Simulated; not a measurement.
# NaDyN2, B3LYP5: a self-consistent calculation at fixed positions

Program: an electronic-structure code (development build), plane waves with its own PAW datasets. The cell is a known structure type with other elements put in, at an estimated volume. It was generated, and needn't be a real material.

## Input

Lengths are in Å, energies in eV and positions fractional. Keys for the starting density, mixing and convergence are left out.

```yaml
crystal:
  lattice:
    - [3.324913, 0.0, 0.0]
    - [-1.662456, 2.879463, 0.0]
    - [0.0, -1.919638, 5.695546]
  atoms:
    - { symbol: Na, position: [0.5, 0.0, 0.5], spin: 0.0 }
    - { symbol: Dy, position: [0.0, 0.0, 0.0], spin: 5.0 }
    - { symbol: "N", position: [0.262, 0.524, 0.786], spin: 0.0 }
    - { symbol: "N", position: [0.738, 0.476, 0.214], spin: 0.0 }
kpoints:
  mp_grid: { grid: [6, 7, 3], shift: [0, 0, 0] }
magnetization:
  spin_polarized: true
scf:
  occupations: { method: fermi_dirac, width: 0.0394 }
hamiltonian:
  pseudopotentials: { kind: paw }
  xc: b3lyp5
basis:
  ecutwfc: 420
```

## Result

- Free energy: -12869.9534 eV per cell, -3217.4883 eV per atom (its zero depends on the PAW datasets)
- Energy extrapolated to zero smearing: -12869.9531 eV per cell
- Valence electrons: 39
- k-points at the start of the run: 64
- Spin: collinear
- Total spin moment of the cell: about 3.0 μB

Electrons near each atom are the smooth valence density's integral over a sphere (radii in Å: Na 1.40, Dy 1.40, N 1.02). The spheres may overlap, only waves up to 11 Å⁻¹ are summed, and the values aren't ionic charges. The spin moments are the program's own, from other spheres that don't overlap.

| Atom | Electrons | Spin moment, μB |
|---|---|---|
| Na 1 | 8.42 | -0.01 |
| Dy 2 | 18.22 | 4.84 |
| N 3 | 4.76 | -0.88 |
| N 4 | 4.76 | -0.88 |

Long-wave Fourier components of the smooth valence density, as its integral over the cell times exp(-iG·r), in electrons:

| h k l | d, Å | Re | Im |
|---|---|---|---|
| 0 0 1 | 5.696 | 11.1 | 0.00 |
| 0 0 2 | 2.848 | 12.7 | 0.00 |
| 1 0 0 | 2.839 | 5.00 | 0.00 |
| 1 -1 0 | 2.839 | 5.01 | 0.00 |
| 0 1 -1 | 2.839 | 5.00 | 0.00 |
| 0 1 0 | 2.729 | 11.8 | 0.00 |
| 1 0 -1 | 2.729 | 11.8 | 0.00 |
| 1 -1 1 | 2.729 | 11.8 | 0.00 |
| 0 1 -2 | 2.388 | 21.6 | 0.00 |
| 1 0 1 | 2.388 | 21.6 | 0.00 |
| 1 -1 -1 | 2.388 | 21.6 | 0.00 |
| 0 1 1 | 2.202 | 2.03 | 0.00 |
| 1 0 -2 | 2.202 | 2.03 | 0.00 |
| 1 -1 2 | 2.202 | 2.05 | 0.00 |

This state isn't known to be the ground state. A hybrid can settle in a wrong state on a partly filled d or f shell, so these values are doubtful.
